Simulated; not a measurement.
# YbP, a composed functional: a self-consistent calculation at fixed positions

Program: an electronic-structure code (development build), plane waves with its own PAW datasets. The cell matches entry 1539819 of the Crystallography Open Database, at 0.993 times its volume per atom.

## Input

Lengths are in Å, energies in eV and positions fractional. Keys for the starting density, mixing and convergence are left out.

```yaml
crystal:
  lattice:
    - [0.0, 2.76966, 2.76966]
    - [2.76966, 0.0, 2.76966]
    - [2.76966, 2.76966, 0.0]
  atoms:
    - { symbol: Yb, position: [0.5, 0.5, 0.5] }
    - { symbol: P, position: [0.0, 0.0, 0.0] }
kpoints:
  mp_grid: { grid: [3, 3, 3], shift: [0, 0, 0] }
magnetization:
  spin_polarized: false
scf:
  occupations: { method: fermi_dirac }
hamiltonian:
  pseudopotentials: { kind: paw }
  xc: { exchange: pbesol, correlation: pbesol, exx: { coeff: 0.205 } }
basis:
  ecutwfc: 420
```

## Result

The hybrid ran on the mesh above. Its free energy and density were then corrected to a 6×6×6 mesh, by adding the change that a PBEsol run showed between the two meshes.

- Free energy: -14447.1383 eV per cell, -7223.5692 eV per atom (its zero depends on the PAW datasets)
- Valence electrons: 29
- k-points at the start of the run: 4
- Spin: not polarised

Electrons near each atom are the smooth valence density's integral over a sphere (radii in Å: Yb 1.40, P 1.39). The spheres may overlap, only waves up to 11 Å⁻¹ are summed, and the values aren't ionic charges.

| Atom | Electrons |
|---|---|
| Yb 1 | 22.17 |
| P 2 | 4.57 |

Long-wave Fourier components of the smooth valence density, as its integral over the cell times exp(-iG·r), in electrons:

| h k l | d, Å | Re | Im |
|---|---|---|---|
| 0 0 1 | 3.198 | -15.0 | 0.00 |
| 0 1 0 | 3.198 | -15.0 | 0.00 |
| 1 0 0 | 3.198 | -15.0 | 0.00 |
| 1 1 1 | 3.198 | -15.0 | 0.00 |
| 0 1 1 | 2.770 | 17.1 | 0.00 |
| 1 0 1 | 2.770 | 17.1 | 0.00 |
| 1 1 0 | 2.770 | 17.1 | 0.00 |
| 0 1 -1 | 1.958 | 11.9 | 0.00 |
| 1 0 -1 | 1.958 | 11.9 | 0.00 |
| 1 1 2 | 1.958 | 11.9 | 0.00 |
| 1 2 1 | 1.958 | 11.9 | 0.00 |
| 1 -1 0 | 1.958 | 11.9 | 0.00 |
| 2 1 1 | 1.958 | 11.9 | 0.00 |
| 0 1 2 | 1.670 | -9.61 | 0.00 |

This state isn't known to be the ground state.
